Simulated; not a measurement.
# Au2Ca2Ge2, PBE: a self-consistent calculation at fixed positions

Program: an electronic-structure code (development build), plane waves with its own PAW datasets. The cell is a known structure type with other elements put in, then strained and with its atoms displaced. It was generated, and needn't be a real material.

## Input

Lengths are in Å, energies in eV and positions fractional. Keys for the starting density, mixing and convergence are left out.

```yaml
crystal:
  lattice:
    - [2.161937, 3.65667, 0.051989]
    - [-2.144127, 3.646387, 0.027455]
    - [0.041488, 0.077565, 7.128772]
  atoms:
    - { symbol: Au, position: [0.306319, 0.369797, 0.243231] }
    - { symbol: Au, position: [0.595178, 0.752461, 0.738208] }
    - { symbol: Ca, position: [0.957935, 0.042284, 0.006424] }
    - { symbol: Ca, position: [0.994725, 0.950114, 0.488267] }
    - { symbol: Ge, position: [0.369818, 0.330879, 0.733547] }
    - { symbol: Ge, position: [0.679176, 0.653489, 0.267836] }
kpoints:
  mp_grid: { grid: [5, 5, 3], shift: [0.0, 0.5, 0.5] }
magnetization:
  spin_polarized: false
scf:
  occupations: { method: fermi_dirac }
  lower_state_search: "off"
hamiltonian:
  pseudopotentials: { kind: paw }
  xc: pbe
basis:
  ecutwfc: 420
```

## Result

- Free energy: -38523.8367 eV per cell, -6420.6395 eV per atom (its zero depends on the PAW datasets)
- Energy extrapolated to zero smearing: -38523.7892 eV per cell
- Valence electrons: 86
- k-points at the start of the run: 38
- Spin: not polarised

Electrons near each atom are the smooth valence density's integral over a sphere (radii in Å: Au 1.40, Ca 1.40, Ge 1.40). The spheres may overlap, only waves up to 11 Å⁻¹ are summed, and the values aren't ionic charges.

| Atom | Electrons |
|---|---|
| Au 1 | 18.20 |
| Au 2 | 18.28 |
| Ca 3 | 8.62 |
| Ca 4 | 8.73 |
| Ge 5 | 13.57 |
| Ge 6 | 13.38 |

Long-wave Fourier components of the smooth valence density, as its integral over the cell times exp(-iG·r), in electrons:

| h k l | d, Å | Re | Im |
|---|---|---|---|
| 0 0 1 | 7.127 | -3.33 | -1.02 |
| 1 0 0 | 3.716 | -15.1 | -1.34 |
| 0 1 0 | 3.701 | -7.88 | 3.49 |
| 1 1 0 | 3.651 | -9.80 | 4.19 |
| 0 0 2 | 3.564 | -34.4 | -2.50 |
| 1 0 1 | 3.324 | -0.77 | -9.27 |
| 0 1 1 | 3.286 | -3.69 | 4.21 |
| 0 1 -1 | 3.283 | 5.38 | -13.8 |
| 1 1 1 | 3.278 | 4.80 | -1.17 |
| 1 0 -1 | 3.268 | 3.82 | 9.34 |
| 1 1 -1 | 3.221 | -1.59 | -0.49 |
| 1 0 2 | 2.599 | 28.0 | 6.07 |
| 1 1 2 | 2.578 | 29.2 | 1.10 |
| 0 1 2 | 2.569 | 22.3 | -1.31 |

This state isn't known to be the ground state.
